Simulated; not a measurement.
# Na2As4In2K4, PBE: a self-consistent calculation at fixed positions

Program: an electronic-structure code (development build), plane waves with its own PAW datasets. The cell is strained, with displaced atoms. It was generated, and needn't be a real material.

## Input

Lengths are in Å, energies in eV and positions fractional. Keys for the starting density, mixing and convergence are left out.

```yaml
crystal:
  lattice:
    - [0.046521, -0.024629, 6.824979]
    - [6.886062, -0.023068, 0.046438]
    - [3.393729, 7.757858, -3.417026]
  atoms:
    - { symbol: Na, position: [0.267051, 0.968806, 0.023176] }
    - { symbol: Na, position: [0.7524, 0.035026, 0.982717] }
    - { symbol: As, position: [0.635393, 0.621775, 0.21409] }
    - { symbol: As, position: [0.382586, 0.429176, 0.787471] }
    - { symbol: As, position: [0.920964, 0.813531, 0.801907] }
    - { symbol: As, position: [0.117157, 0.214966, 0.195969] }
    - { symbol: In, position: [0.768788, 0.477238, 0.031788] }
    - { symbol: In, position: [0.257359, 0.480616, 0.99834] }
    - { symbol: K, position: [0.834659, 0.37666, 0.671025] }
    - { symbol: K, position: [0.207207, 0.588766, 0.331408] }
    - { symbol: K, position: [0.704885, 0.041552, 0.379261] }
    - { symbol: K, position: [0.273749, 0.954321, 0.627673] }
kpoints:
  mp_grid: { grid: [3, 3, 3], shift: [0.5, 0.5, 0.5] }
magnetization:
  spin_polarized: false
scf:
  occupations: { method: fermi_dirac }
  lower_state_search: "off"
hamiltonian:
  pseudopotentials: { kind: paw }
  xc: pbe
basis:
  ecutwfc: 420
```

## Result

- Free energy: -39749.1678 eV per cell, -3312.4307 eV per atom (its zero depends on the PAW datasets)
- Energy extrapolated to zero smearing: -39749.1671 eV per cell
- Valence electrons: 140
- k-points at the start of the run: 14
- Spin: not polarised

Electrons near each atom are the smooth valence density's integral over a sphere (radii in Å: Na 1.40, As 1.40, In 1.40, K 1.40). The spheres may overlap, only waves up to 11 Å⁻¹ are summed, and the values aren't ionic charges.

| Atom | Electrons |
|---|---|
| Na 1 | 8.31 |
| Na 2 | 8.28 |
| As 3 | 13.99 |
| As 4 | 14.03 |
| As 5 | 13.98 |
| As 6 | 14.15 |
| In 7 | 11.49 |
| In 8 | 11.56 |
| K 9 | 7.83 |
| K 10 | 7.84 |
| K 11 | 7.83 |
| K 12 | 7.83 |

Long-wave Fourier components of the smooth valence density, as the integral over the cell of the density times exp(-iG·r), in electrons:

| h k l | d, Å | Re | Im |
|---|---|---|---|
| 0 0 1 | 7.757 | 36.7 | -2.11 |
| 0 1 0 | 6.309 | -17.5 | -1.30 |
| 0 1 1 | 6.278 | -17.3 | 0.45 |
| 1 0 -1 | 6.263 | -0.31 | -3.59 |
| 1 0 0 | 6.230 | 5.71 | -2.55 |
| 1 1 0 | 4.880 | 3.07 | 0.43 |
| 1 -1 -1 | 4.815 | -2.14 | 1.04 |
| 1 1 -1 | 4.149 | 26.7 | -10.0 |
| 0 1 -1 | 4.148 | -5.97 | -4.23 |
| 1 0 -2 | 4.136 | 0.36 | 2.98 |
| 0 1 2 | 4.122 | 2.46 | -2.46 |
| 1 1 1 | 4.112 | -29.8 | 10.0 |
| 1 0 1 | 4.107 | 4.30 | 1.92 |
| 1 -1 -2 | 4.091 | -18.4 | -2.59 |

This state isn't known to be the ground state.
